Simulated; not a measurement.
# PbTiO3, a composed functional: a self-consistent calculation at fixed positions

Program: an electronic-structure code (development build), plane waves with its own PAW datasets. The cell matches entry 2107524 of the Crystallography Open Database, at 0.962 times its volume per atom.

## Input

Lengths are in Å, energies in eV and positions fractional. Keys for the starting density, mixing and convergence are left out.

```yaml
crystal:
  lattice:
    - [3.87083669, 0.0, 0.0]
    - [0.0, 3.87083669, 0.0]
    - [0.0, 0.0, 4.04991138]
  atoms:
    - { symbol: Pb, position: [0.0, 0.0, 0.0] }
    - { symbol: Ti, position: [0.5, 0.5, 0.5325] }
    - { symbol: O, position: [0.5, 0.5, 0.096] }
    - { symbol: O, position: [0.5, 0.0, 0.596] }
    - { symbol: O, position: [0.0, 0.5, 0.596] }
kpoints:
  mp_grid: { grid: [3, 3, 3], shift: [0, 0, 0] }
magnetization:
  spin_polarized: false
scf:
  occupations: { method: fermi_dirac, width: 0.0359 }
hamiltonian:
  pseudopotentials: { kind: paw }
  xc:
    exchange: hjs_pbesol
    correlation: pbesol
    exx: { coeff: 0.274, omega: 0.187 }
basis:
  ecutwfc: 420
```

## Result

The hybrid ran on the mesh above. Its free energy and density were then corrected to a 5×5×5 mesh, by adding the change that a PBEsol run showed between the two meshes.

- Free energy: -15975.8548 eV per cell, -3195.1710 eV per atom (its zero depends on the PAW datasets)
- Valence electrons: 44
- k-points at the start of the run: 6
- Spin: not polarised

Electrons near each atom are the smooth valence density's integral over a sphere (radii in Å: Pb 1.40, Ti 1.40, O 0.95). The spheres may overlap, only waves up to 11 Å⁻¹ are summed, and the values aren't ionic charges.

| Atom | Electrons |
|---|---|
| Pb 1 | 11.81 |
| Ti 2 | 12.14 |
| O 3 | 5.75 |
| O 4 | 5.76 |
| O 5 | 5.76 |

Long-wave Fourier components of the smooth valence density, as its integral over the cell times exp(-iG·r), in electrons:

| h k l | d, Å | Re | Im |
|---|---|---|---|
| 0 0 1 | 4.050 | -3.25 | 4.63 |
| 0 1 0 | 3.871 | -4.29 | 0.00 |
| 1 0 0 | 3.871 | -4.29 | 0.00 |
| 0 1 1 | 2.798 | 9.96 | 1.08 |
| 0 1 -1 | 2.798 | 9.96 | -1.08 |
| 1 0 1 | 2.798 | 9.96 | 1.08 |
| 1 0 -1 | 2.798 | 9.96 | -1.08 |
| 1 1 0 | 2.737 | 9.07 | 0.00 |
| 1 -1 0 | 2.737 | 9.07 | 0.00 |
| 1 1 1 | 2.268 | 8.71 | -5.02 |
| 1 1 -1 | 2.268 | 8.71 | 5.02 |
| 1 -1 1 | 2.268 | 8.71 | -5.02 |
| 1 -1 -1 | 2.268 | 8.71 | 5.02 |
| 0 0 2 | 2.025 | 12.1 | -10.6 |

This state isn't known to be the ground state.
